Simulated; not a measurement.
# ZrRb2Cl6, PBE: a self-consistent calculation at fixed positions

Program: an electronic-structure code (development build), plane waves with its own PAW datasets. The cell is strained, with displaced atoms. It was generated, and needn't be a real material.

## Input

Lengths are in Å, energies in eV and positions fractional. Keys for the starting density, mixing and convergence are left out.

```yaml
crystal:
  lattice:
    - [0.028952, 5.217533, 5.185136]
    - [5.078491, 0.034605, 5.179483]
    - [5.201476, 5.334865, -0.08838]
  atoms:
    - { symbol: Zr, position: [0.010702, 0.970216, 0.015735] }
    - { symbol: Rb, position: [0.218647, 0.251235, 0.2752] }
    - { symbol: Rb, position: [0.727822, 0.74383, 0.790493] }
    - { symbol: Cl, position: [0.737472, 0.267675, 0.254795] }
    - { symbol: Cl, position: [0.229347, 0.730572, 0.258663] }
    - { symbol: Cl, position: [0.237953, 0.752016, 0.751588] }
    - { symbol: Cl, position: [0.720517, 0.280063, 0.831585] }
    - { symbol: Cl, position: [0.309234, 0.223338, 0.735989] }
    - { symbol: Cl, position: [0.836006, 0.740252, 0.19608] }
kpoints:
  mp_grid: { grid: [3, 3, 3], shift: [0.5, 0.0, 0.0] }
magnetization:
  spin_polarized: false
scf:
  occupations: { method: fermi_dirac }
  lower_state_search: "off"
hamiltonian:
  pseudopotentials: { kind: paw }
  xc: pbe
basis:
  ecutwfc: 420
```

## Result

- Free energy: -17211.6260 eV per cell, -1912.4029 eV per atom (its zero depends on the PAW datasets)
- Energy extrapolated to zero smearing: -17211.6260 eV per cell
- Valence electrons: 72
- k-points at the start of the run: 14
- Spin: not polarised

Electrons near each atom are the smooth valence density's integral over a sphere (radii in Å: Zr 1.40, Rb 1.40, Cl 1.28). The spheres may overlap, only waves up to 11 Å⁻¹ are summed, and the values aren't ionic charges.

| Atom | Electrons |
|---|---|
| Zr 1 | 10.11 |
| Rb 2 | 7.43 |
| Rb 3 | 7.44 |
| Cl 4 | 6.18 |
| Cl 5 | 6.25 |
| Cl 6 | 6.22 |
| Cl 7 | 6.22 |
| Cl 8 | 6.17 |
| Cl 9 | 6.43 |

Long-wave Fourier components of the smooth valence density, as the integral over the cell of the density times exp(-iG·r), in electrons:

| h k l | d, Å | Re | Im |
|---|---|---|---|
| 0 0 1 | 6.134 | 14.2 | -1.36 |
| 1 1 1 | 5.997 | 12.3 | -0.68 |
| 1 0 0 | 5.953 | 10.3 | -1.11 |
| 0 1 0 | 5.942 | 7.18 | 1.64 |
| 1 0 1 | 5.257 | 6.99 | -1.69 |
| 1 1 0 | 5.225 | 7.85 | 4.00 |
| 0 1 1 | 5.123 | 5.20 | 4.57 |
| 0 1 -1 | 3.735 | 8.47 | 2.65 |
| 1 1 2 | 3.723 | 10.4 | 1.27 |
| 1 0 -1 | 3.691 | 8.80 | 12.4 |
| 2 1 1 | 3.678 | 10.3 | 6.78 |
| 1 2 1 | 3.626 | 7.01 | 0.71 |
| 1 -1 0 | 3.617 | 6.90 | -7.88 |
| 1 0 2 | 3.206 | 3.03 | -0.09 |

This state isn't known to be the ground state.
